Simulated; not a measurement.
# Ir6Sc2B2, PBE: a self-consistent calculation at fixed positions

Program: an electronic-structure code (development build), plane waves with its own PAW datasets. The cell is strained, with displaced atoms. It was generated, and needn't be a real material.

## Input

Lengths are in Å, energies in eV and positions fractional. Keys for the starting density, mixing and convergence are left out.

```yaml
crystal:
  lattice:
    - [7.897278, -0.09969, 0.043243]
    - [-0.049845, 4.012348, 0.015759]
    - [0.021621, 0.015759, 3.961749]
  atoms:
    - { symbol: Ir, position: [0.004381, 0.473878, 0.48251] }
    - { symbol: Ir, position: [0.491246, 0.510244, 0.497573] }
    - { symbol: Ir, position: [0.23991, 0.005823, 0.488258] }
    - { symbol: Ir, position: [0.743289, 0.993972, 0.548659] }
    - { symbol: Ir, position: [0.247039, 0.510021, 0.019967] }
    - { symbol: Ir, position: [0.755721, 0.479546, 0.013761] }
    - { symbol: Sc, position: [0.989429, 0.997698, 0.018894] }
    - { symbol: Sc, position: [0.491726, 0.00237, 0.018781] }
    - { symbol: B, position: [0.262703, 0.525477, 0.497377] }
    - { symbol: B, position: [0.756963, 0.503548, 0.500133] }
kpoints:
  mp_grid: { grid: [3, 5, 5], shift: [0.5, 0.0, 0.5] }
magnetization:
  spin_polarized: false
scf:
  occupations: { method: fermi_dirac }
  lower_state_search: "off"
hamiltonian:
  pseudopotentials: { kind: paw }
  xc: pbe
basis:
  ecutwfc: 420
```

## Result

- Free energy: -76198.8343 eV per cell, -7619.8834 eV per atom (its zero depends on the PAW datasets)
- Energy extrapolated to zero smearing: -76198.7778 eV per cell
- Valence electrons: 130
- k-points at the start of the run: 38
- Spin: not polarised

Electrons near each atom are the smooth valence density's integral over a sphere (radii in Å: Ir 1.40, Sc 1.40, B 1.15). The spheres may overlap, only waves up to 11 Å⁻¹ are summed, and the values aren't ionic charges.

| Atom | Electrons |
|---|---|
| Ir 1 | 16.59 |
| Ir 2 | 16.64 |
| Ir 3 | 16.55 |
| Ir 4 | 16.50 |
| Ir 5 | 16.61 |
| Ir 6 | 16.56 |
| Sc 7 | 10.01 |
| Sc 8 | 9.93 |
| B 9 | 4.80 |
| B 10 | 4.36 |

Long-wave Fourier components of the smooth valence density, as its integral over the cell times exp(-iG·r), in electrons:

| h k l | d, Å | Re | Im |
|---|---|---|---|
| 1 0 0 | 7.895 | 1.10 | -1.13 |
| 0 1 0 | 4.011 | -12.7 | -1.67 |
| 0 0 1 | 3.962 | -12.5 | -3.27 |
| 2 0 0 | 3.947 | -12.9 | 0.86 |
| 1 -1 0 | 3.613 | -1.78 | 3.71 |
| 1 0 1 | 3.557 | -4.34 | 0.24 |
| 1 1 0 | 3.541 | 1.38 | -1.40 |
| 1 0 -1 | 3.525 | 5.30 | 2.95 |
| 2 -1 0 | 2.850 | -4.05 | -1.17 |
| 0 1 1 | 2.830 | -4.15 | 3.94 |
| 2 0 1 | 2.812 | -4.36 | 0.10 |
| 0 1 -1 | 2.807 | -3.48 | -3.83 |
| 2 0 -1 | 2.781 | -4.90 | 5.40 |
| 2 1 0 | 2.779 | -4.15 | -2.33 |

This state isn't known to be the ground state.
